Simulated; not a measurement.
# TlNi4As3, BLYP: a self-consistent calculation at fixed positions

Program: an electronic-structure code (development build), plane waves with its own PAW datasets. The cell is a known structure type with other elements put in, at an estimated volume. It was generated, and needn't be a real material.

## Input

Lengths are in Å, energies in eV and positions fractional. Keys for the starting density, mixing and convergence are left out.

```yaml
crystal:
  lattice:
    - [3.900621, 0.0, 0.0]
    - [0.0, 3.900621, 0.0]
    - [0.0, 0.0, 9.682823]
  atoms:
    - { symbol: Tl, position: [0.0, 0.0, 0.5] }
    - { symbol: Ni, position: [0.0, 0.5, 0.15912] }
    - { symbol: Ni, position: [0.5, 0.0, 0.15912] }
    - { symbol: Ni, position: [0.0, 0.5, 0.84088] }
    - { symbol: Ni, position: [0.5, 0.0, 0.84088] }
    - { symbol: As, position: [0.5, 0.5, 0.29233] }
    - { symbol: As, position: [0.5, 0.5, 0.70767] }
    - { symbol: As, position: [0.0, 0.0, 0.0] }
kpoints:
  mp_grid: { grid: [5, 5, 2], shift: [0.5, 0.5, 0.0] }
magnetization:
  spin_polarized: false
scf:
  occupations: { method: fermi_dirac }
  lower_state_search: "off"
hamiltonian:
  pseudopotentials: { kind: paw }
  xc: blyp
basis:
  ecutwfc: 420
```

## Result

- Free energy: -49466.6785 eV per cell, -6183.3348 eV per atom (its zero depends on the PAW datasets)
- Energy extrapolated to zero smearing: -49466.5824 eV per cell
- Valence electrons: 130
- k-points at the start of the run: 12
- Spin: not polarised

Electrons near each atom are the smooth valence density's integral over a sphere (radii in Å: Tl 1.40, Ni 1.38, As 1.40). The spheres may overlap, only waves up to 11 Å⁻¹ are summed, and the values aren't ionic charges.

| Atom | Electrons |
|---|---|
| Tl 1 | 11.22 |
| Ni 2 | 17.73 |
| Ni 3 | 17.73 |
| Ni 4 | 17.73 |
| Ni 5 | 17.73 |
| As 6 | 14.22 |
| As 7 | 14.22 |
| As 8 | 14.29 |

Long-wave Fourier components of the smooth valence density, as its integral over the cell times exp(-iG·r), in electrons:

| h k l | d, Å | Re | Im |
|---|---|---|---|
| 0 0 1 | 9.683 | 32.4 | 0.00 |
| 0 0 2 | 4.841 | -25.9 | 0.00 |
| 0 1 0 | 3.901 | -3.01 | 0.00 |
| 1 0 0 | 3.901 | -3.01 | 0.00 |
| 0 1 1 | 3.618 | 8.89 | 0.00 |
| 0 1 -1 | 3.618 | 8.89 | 0.00 |
| 1 0 1 | 3.618 | 8.89 | 0.00 |
| 1 0 -1 | 3.618 | 8.89 | 0.00 |
| 0 0 3 | 3.228 | -37.6 | 0.00 |
| 0 1 2 | 3.037 | 34.5 | 0.00 |
| 0 1 -2 | 3.037 | 34.5 | 0.00 |
| 1 0 2 | 3.037 | 34.5 | 0.00 |
| 1 0 -2 | 3.037 | 34.5 | 0.00 |
| 1 1 0 | 2.758 | -17.4 | 0.00 |

This state isn't known to be the ground state.
